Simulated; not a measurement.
# C2H4Cl2F2, r2SCAN: a self-consistent calculation at fixed positions

Program: an electronic-structure code (development build), plane waves with its own PAW datasets. The cell is a slab in vacuum. It was generated, and needn't be a real material.

## Input

Lengths are in Å, energies in eV and positions fractional. Keys for the starting density, mixing and convergence are left out.

```yaml
crystal:
  lattice:
    - [5.273022, 0.0, 0.0]
    - [2.286409, -8.156559, 0.0]
    - [0.0, 0.0, 10.970306]
  atoms:
    - { symbol: C, position: [0.326429, 0.873339, 0.058752] }
    - { symbol: C, position: [0.605474, 0.289874, 0.091687] }
    - { symbol: H, position: [0.149085, 0.145339, 0.271038] }
    - { symbol: H, position: [0.69127, 0.184144, 0.030623] }
    - { symbol: H, position: [0.522864, 0.833089, 0.090133] }
    - { symbol: H, position: [0.387313, 0.354559, 0.083463] }
    - { symbol: Cl, position: [0.091036, 0.79571, 0.151045] }
    - { symbol: Cl, position: [0.781805, 0.456716, 0.084609] }
    - { symbol: F, position: [0.229575, 0.049496, 0.057486] }
    - { symbol: F, position: [0.631764, 0.232845, 0.201098] }
kpoints:
  mp_grid: { grid: [4, 3, 1], shift: [0.0, 0.5, 0.0] }
magnetization:
  spin_polarized: false
scf:
  occupations: { method: fermi_dirac, width: 0.0113 }
  lower_state_search: "off"
hamiltonian:
  pseudopotentials: { kind: paw }
  xc: r2scan
basis:
  ecutwfc: 500
```

## Result

- Free energy: -4347.4742 eV per cell, -434.7474 eV per atom (its zero depends on the PAW datasets)
- Energy extrapolated to zero smearing: -4347.4742 eV per cell
- Valence electrons: 40
- k-points at the start of the run: 7
- Spin: not polarised

Electrons near each atom are the smooth valence density's integral over a sphere (radii in Å: C 1.06, H 0.66, Cl 1.28, F 0.96). The spheres may overlap, only waves up to 11 Å⁻¹ are summed, and the values aren't ionic charges.

| Atom | Electrons |
|---|---|
| C 1 | 4.08 |
| C 2 | 4.89 |
| H 3 | 0.42 |
| H 4 | 0.86 |
| H 5 | 0.90 |
| H 6 | 0.83 |
| Cl 7 | 6.20 |
| Cl 8 | 6.25 |
| F 9 | 6.72 |
| F 10 | 6.94 |

Long-wave Fourier components of the smooth valence density, as its integral over the cell times exp(-iG·r), in electrons:

| h k l | d, Å | Re | Im |
|---|---|---|---|
| 0 0 1 | 10.970 | 27.2 | -23.3 |
| 0 1 0 | 8.157 | 5.21 | -6.93 |
| 0 1 1 | 6.546 | -1.26 | -5.40 |
| 0 1 -1 | 6.546 | 8.69 | -0.78 |
| 0 0 2 | 5.485 | 4.99 | -24.9 |
| 1 0 0 | 5.077 | -3.02 | -0.41 |
| 1 1 0 | 4.952 | 10.9 | -4.57 |
| 1 0 1 | 4.608 | -0.04 | -0.34 |
| 1 0 -1 | 4.608 | -3.81 | -3.97 |
| 0 1 2 | 4.552 | -0.75 | -0.23 |
| 0 1 -2 | 4.552 | 4.68 | 3.73 |
| 1 1 1 | 4.513 | 7.57 | -15.3 |
| 1 1 -1 | 4.513 | 3.96 | 0.98 |
| 0 2 0 | 4.078 | -4.67 | 4.45 |

This state isn't known to be the ground state.
